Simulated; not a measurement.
# Si2P2Ta2, PBEsol: a self-consistent calculation at fixed positions

Program: an electronic-structure code (development build), plane waves with its own PAW datasets. The cell is a known structure type with other elements put in, then strained and with its atoms displaced. It was generated, and needn't be a real material.

## Input

Lengths are in Å, energies in eV and positions fractional. Keys for the starting density, mixing and convergence are left out.

```yaml
crystal:
  lattice:
    - [3.40067, -0.045244, -0.040955]
    - [-0.045244, 3.353124, 0.015763]
    - [-0.091963, 0.035396, 7.219176]
  atoms:
    - { symbol: Si, position: [0.084274, 0.027463, 0.956704] }
    - { symbol: Si, position: [0.453037, 0.53503, 0.006067] }
    - { symbol: P, position: [0.566639, 0.032288, 0.604145] }
    - { symbol: P, position: [0.94655, 0.487461, 0.381085] }
    - { symbol: Ta, position: [0.463823, 0.003182, 0.238006] }
    - { symbol: Ta, position: [0.059495, 0.542399, 0.709008] }
kpoints:
  mp_grid: { grid: [5, 5, 3], shift: [0.0, 0.5, 0.5] }
magnetization:
  spin_polarized: false
scf:
  occupations: { method: methfessel_paxton, width: 0.0636 }
  lower_state_search: "off"
hamiltonian:
  pseudopotentials: { kind: paw }
  xc: pbesol
basis:
  ecutwfc: 420
```

## Result

- Free energy: -22337.2760 eV per cell, -3722.8793 eV per atom (its zero depends on the PAW datasets)
- Energy extrapolated to zero smearing: -22337.2758 eV per cell
- Valence electrons: 44
- k-points at the start of the run: 38
- Spin: not polarised

Electrons near each atom are the smooth valence density's integral over a sphere (radii in Å: Si 1.40, P 1.39, Ta 1.40). The spheres may overlap, only waves up to 11 Å⁻¹ are summed, and the values aren't ionic charges.

| Atom | Electrons |
|---|---|
| Si 1 | 4.46 |
| Si 2 | 4.49 |
| P 3 | 5.03 |
| P 4 | 4.98 |
| Ta 5 | 11.78 |
| Ta 6 | 11.88 |

Long-wave Fourier components of the smooth valence density, as its integral over the cell times exp(-iG·r), in electrons:

| h k l | d, Å | Re | Im |
|---|---|---|---|
| 0 0 1 | 7.217 | -2.08 | 0.09 |
| 0 0 2 | 3.609 | -10.9 | -4.35 |
| 1 0 0 | 3.399 | -0.39 | -4.14 |
| 0 1 0 | 3.352 | 0.22 | 1.30 |
| 1 0 -1 | 3.105 | -3.29 | -12.6 |
| 0 1 1 | 3.051 | 0.40 | -10.4 |
| 1 0 1 | 3.046 | -1.23 | 9.24 |
| 0 1 -1 | 3.030 | 3.73 | 10.3 |
| 1 0 -2 | 2.505 | 1.33 | 1.64 |
| 0 1 2 | 2.467 | -0.02 | -1.17 |
| 0 1 -2 | 2.445 | -1.19 | -0.97 |
| 1 0 2 | 2.444 | -0.41 | 2.94 |
| 1 -1 0 | 2.419 | -10.7 | -0.65 |
| 0 0 3 | 2.406 | 3.92 | 1.61 |

This state isn't known to be the ground state.
